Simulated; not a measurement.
# PtCdN6C6, r2SCAN: a self-consistent calculation at fixed positions

Program: an electronic-structure code (development build), plane waves with its own PAW datasets. The cell is strained, with displaced atoms. It was generated, and needn't be a real material.

## Input

Lengths are in Å, energies in eV and positions fractional. Keys for the starting density, mixing and convergence are left out.

```yaml
crystal:
  lattice:
    - [-0.00972144, 5.39831407, 5.44515739]
    - [5.41367939, 0.0100465, 5.42538944]
    - [5.54655822, 5.51142495, -0.12283232]
  atoms:
    - { symbol: Pt, position: [0.00094419, 0.00018501, 0.99949249] }
    - { symbol: Cd, position: [0.50120469, 0.48920264, 0.4932904] }
    - { symbol: "N", position: [0.71888748, 0.69926186, 0.29525828] }
    - { symbol: "N", position: [0.29874922, 0.28268826, 0.72152569] }
    - { symbol: "N", position: [0.29594513, 0.70606494, 0.71352185] }
    - { symbol: "N", position: [0.70098125, 0.27822967, 0.29916802] }
    - { symbol: "N", position: [0.70157604, 0.31671312, 0.72155963] }
    - { symbol: "N", position: [0.2760301, 0.70991628, 0.2976609] }
    - { symbol: C, position: [0.80808155, 0.81070763, 0.19024904] }
    - { symbol: C, position: [0.18040972, 0.18903548, 0.79750462] }
    - { symbol: C, position: [0.19090414, 0.83154739, 0.80282504] }
    - { symbol: C, position: [0.81849168, 0.17645695, 0.1857491] }
    - { symbol: C, position: [0.81145479, 0.20118858, 0.82653215] }
    - { symbol: C, position: [0.17265705, 0.82226677, 0.18296943] }
kpoints:
  mp_grid: { grid: [3, 3, 3], shift: [0.0, 0.5, 0.0] }
magnetization:
  spin_polarized: false
scf:
  occupations: { method: gaussian, width: 0.0604 }
  lower_state_search: "off"
hamiltonian:
  pseudopotentials: { kind: paw }
  xc: r2scan
basis:
  ecutwfc: 500
```

## Result

- Free energy: -24618.4641 eV per cell, -1758.4617 eV per atom (its zero depends on the PAW datasets)
- Energy extrapolated to zero smearing: -24618.4641 eV per cell
- Valence electrons: 92
- k-points at the start of the run: 14
- Spin: not polarised

Electrons near each atom are the smooth valence density's integral over a sphere (radii in Å: Pt 1.40, Cd 1.40, N 1.02, C 1.06). The spheres may overlap, only waves up to 11 Å⁻¹ are summed, and the values aren't ionic charges.

| Atom | Electrons |
|---|---|
| Pt 1 | 17.86 |
| Cd 2 | 18.65 |
| N 3 | 5.45 |
| N 4 | 5.25 |
| N 5 | 5.24 |
| N 6 | 5.27 |
| N 7 | 5.28 |
| N 8 | 5.24 |
| C 9 | 4.82 |
| C 10 | 4.54 |
| C 11 | 4.59 |
| C 12 | 4.58 |
| C 13 | 4.66 |
| C 14 | 4.62 |

Long-wave Fourier components of the smooth valence density, as its integral over the cell times exp(-iG·r), in electrons:

| h k l | d, Å | Re | Im |
|---|---|---|---|
| 0 0 1 | 6.466 | -1.14 | -0.26 |
| 1 0 0 | 6.290 | -1.06 | 0.16 |
| 1 1 1 | 6.277 | 1.58 | -1.64 |
| 0 1 0 | 6.261 | -1.33 | -1.41 |
| 1 1 0 | 5.495 | 50.9 | 0.66 |
| 0 1 1 | 5.483 | 50.9 | 0.12 |
| 1 0 1 | 5.448 | 51.0 | -0.34 |
| 1 0 -1 | 3.932 | 20.1 | 0.54 |
| 1 1 2 | 3.908 | 20.2 | 3.35 |
| 0 1 -1 | 3.905 | 20.3 | 0.41 |
| 2 1 1 | 3.834 | 20.4 | 1.67 |
| 1 2 1 | 3.832 | 20.1 | -0.04 |
| 1 -1 0 | 3.822 | 20.9 | -3.11 |
| 1 1 -1 | 3.358 | -3.64 | -0.63 |

This state isn't known to be the ground state.
